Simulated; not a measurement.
# Ni2F6, a composed functional: a self-consistent calculation at fixed positions

Program: an electronic-structure code (development build), plane waves with its own PAW datasets. The cell is a known structure type with other elements put in, at an estimated volume. It was generated, and needn't be a real material.

## Input

Lengths are in Å, energies in eV and positions fractional. Keys for the starting density, mixing and convergence are left out.

```yaml
crystal:
  lattice:
    - [4.6534985, 0.0, 0.0]
    - [-2.32674925, 4.03005022, 0.0]
    - [-2.32674925, 1.34335041, 4.3452607]
  atoms:
    - { symbol: Ni, position: [0.0, 0.0, 0.0] }
    - { symbol: Ni, position: [0.5, 0.5, 0.5] }
    - { symbol: F, position: [0.9014, 0.75, 0.75] }
    - { symbol: F, position: [0.25, 0.4014, 0.75] }
    - { symbol: F, position: [0.5986, 0.0986, 0.75] }
    - { symbol: F, position: [0.0986, 0.25, 0.25] }
    - { symbol: F, position: [0.75, 0.5986, 0.25] }
    - { symbol: F, position: [0.4014, 0.9014, 0.25] }
kpoints:
  mp_grid: { grid: [5, 5, 4], shift: [0.0, 0.0, 0.0] }
magnetization:
  spin_polarized: false
scf:
  occupations: { method: fermi_dirac }
  lower_state_search: "off"
hamiltonian:
  pseudopotentials: { kind: paw }
  xc: { exchange: b88, correlation: lda }
basis:
  ecutwfc: 420
```

## Result

- Free energy: -16667.3277 eV per cell, -2083.4160 eV per atom (its zero depends on the PAW datasets)
- Energy extrapolated to zero smearing: -16667.2370 eV per cell
- Valence electrons: 78
- k-points at the start of the run: 33
- Spin: not polarised

Electrons near each atom are the smooth valence density's integral over a sphere (radii in Å: Ni 1.38, F 0.96). The spheres may overlap, only waves up to 11 Å⁻¹ are summed, and the values aren't ionic charges.

| Atom | Electrons |
|---|---|
| Ni 1 | 18.62 |
| Ni 2 | 18.62 |
| F 3 | 6.72 |
| F 4 | 6.72 |
| F 5 | 6.72 |
| F 6 | 6.72 |
| F 7 | 6.72 |
| F 8 | 6.72 |

Long-wave Fourier components of the smooth valence density, as its integral over the cell times exp(-iG·r), in electrons:

| h k l | d, Å | Re | Im |
|---|---|---|---|
| 0 1 1 | 3.428 | 29.9 | 0.00 |
| 1 0 -1 | 3.428 | 29.9 | 0.00 |
| 1 -1 0 | 3.428 | 29.9 | 0.00 |
| 1 0 1 | 2.534 | 22.9 | 0.00 |
| 1 -1 -2 | 2.534 | 22.9 | 0.00 |
| 0 1 -1 | 2.534 | 22.9 | 0.00 |
| 2 -1 -1 | 2.327 | 9.65 | 0.00 |
| 1 1 0 | 2.327 | 9.65 | 0.00 |
| 1 -2 -1 | 2.327 | 9.65 | 0.00 |
| 0 0 2 | 2.173 | -3.71 | 0.00 |
| 1 -2 -2 | 2.051 | 21.1 | 0.00 |
| 2 -1 0 | 2.051 | 21.1 | 0.00 |
| 2 -1 -2 | 2.051 | -21.1 | 0.00 |
| 1 1 1 | 2.051 | -21.1 | 0.00 |

This state isn't known to be the ground state.
